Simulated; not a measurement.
# Cl8Pa2, a composed functional +U: a self-consistent calculation at fixed positions

Program: an electronic-structure code (development build), plane waves with its own PAW datasets. The cell matches entry 4031206 of the Crystallography Open Database, at 1.002 times its volume per atom.

## Input

Lengths are in Å, energies in eV and positions fractional. Keys for the starting density, mixing and convergence are left out.

```yaml
crystal:
  lattice:
    - [-4.191627, 4.191627, 3.743292]
    - [4.191627, -4.191627, 3.743292]
    - [4.191627, 4.191627, -3.743292]
  atoms:
    - { symbol: Cl, position: [0.352, 0.795, 0.557] }
    - { symbol: Cl, position: [0.795, 0.738, 0.443] }
    - { symbol: Cl, position: [0.738, 0.795, 0.943] }
    - { symbol: Cl, position: [0.795, 0.352, 0.057] }
    - { symbol: Cl, position: [0.648, 0.205, 0.443] }
    - { symbol: Cl, position: [0.205, 0.648, 0.943] }
    - { symbol: Cl, position: [0.262, 0.205, 0.057] }
    - { symbol: Cl, position: [0.205, 0.262, 0.557] }
    - { symbol: Pa, position: [0.125, 0.875, 0.25] }
    - { symbol: Pa, position: [0.875, 0.125, 0.75] }
kpoints:
  mp_grid: { grid: [3, 3, 3], shift: [0.0, 0.0, 0.0] }
magnetization:
  spin_polarized: false
scf:
  occupations: { method: fermi_dirac }
  lower_state_search: "off"
hamiltonian:
  pseudopotentials: { kind: paw }
  xc: { exchange: pbe, correlation: lyp }
  hubbard:
    projectors: all-electron-ortho-atomic
    sites: [{ species: Pa, l: f, u_eff: 1.86 }]
basis:
  ecutwfc: 420
```

## Result

- Free energy: -35919.5428 eV per cell, -3591.9543 eV per atom (its zero depends on the PAW datasets)
- Energy extrapolated to zero smearing: -35919.3170 eV per cell
- Valence electrons: 82
- k-points at the start of the run: 6
- Spin: not polarised

Electrons near each atom are the smooth valence density's integral over a sphere (radii in Å: Cl 1.28, Pa 1.40). The spheres may overlap, only waves up to 11 Å⁻¹ are summed, and the values aren't ionic charges.

| Atom | Electrons |
|---|---|
| Cl 1 | 6.27 |
| Cl 2 | 6.27 |
| Cl 3 | 6.27 |
| Cl 4 | 6.27 |
| Cl 5 | 6.27 |
| Cl 6 | 6.27 |
| Cl 7 | 6.27 |
| Cl 8 | 6.27 |
| Pa 9 | 9.59 |
| Pa 10 | 9.59 |

Eigenvalues of the Hubbard occupation matrices (for one spin):

- Pa 9 5f: 0.05 0.05 0.06 0.09 0.09 0.19 0.29
- Pa 10 5f: 0.05 0.05 0.06 0.09 0.09 0.19 0.29

Long-wave Fourier components of the smooth valence density, as its integral over the cell times exp(-iG·r), in electrons:

| h k l | d, Å | Re | Im |
|---|---|---|---|
| 0 1 0 | 5.584 | 11.6 | 0.00 |
| 0 1 -1 | 5.584 | -11.6 | 0.00 |
| 1 0 0 | 5.584 | 11.6 | 0.00 |
| 1 0 -1 | 5.584 | 11.6 | 0.00 |
| 1 -1 -1 | 4.192 | 19.1 | 0.00 |
| 1 -1 1 | 4.192 | -19.1 | 0.00 |
| 0 1 1 | 3.352 | -0.98 | 0.00 |
| 1 -2 0 | 3.352 | 0.98 | 0.00 |
| 2 -1 -1 | 3.352 | -0.98 | 0.00 |
| 1 0 1 | 3.352 | 0.98 | 0.00 |
| 1 0 -2 | 3.352 | 0.98 | 0.00 |
| 1 -2 1 | 3.352 | 0.98 | 0.00 |
| 2 -1 0 | 3.352 | 0.98 | 0.00 |
| 0 1 -2 | 3.352 | 0.98 | 0.00 |

A later search on this cell and these settings reached a lower state, so the state above isn't the ground state.
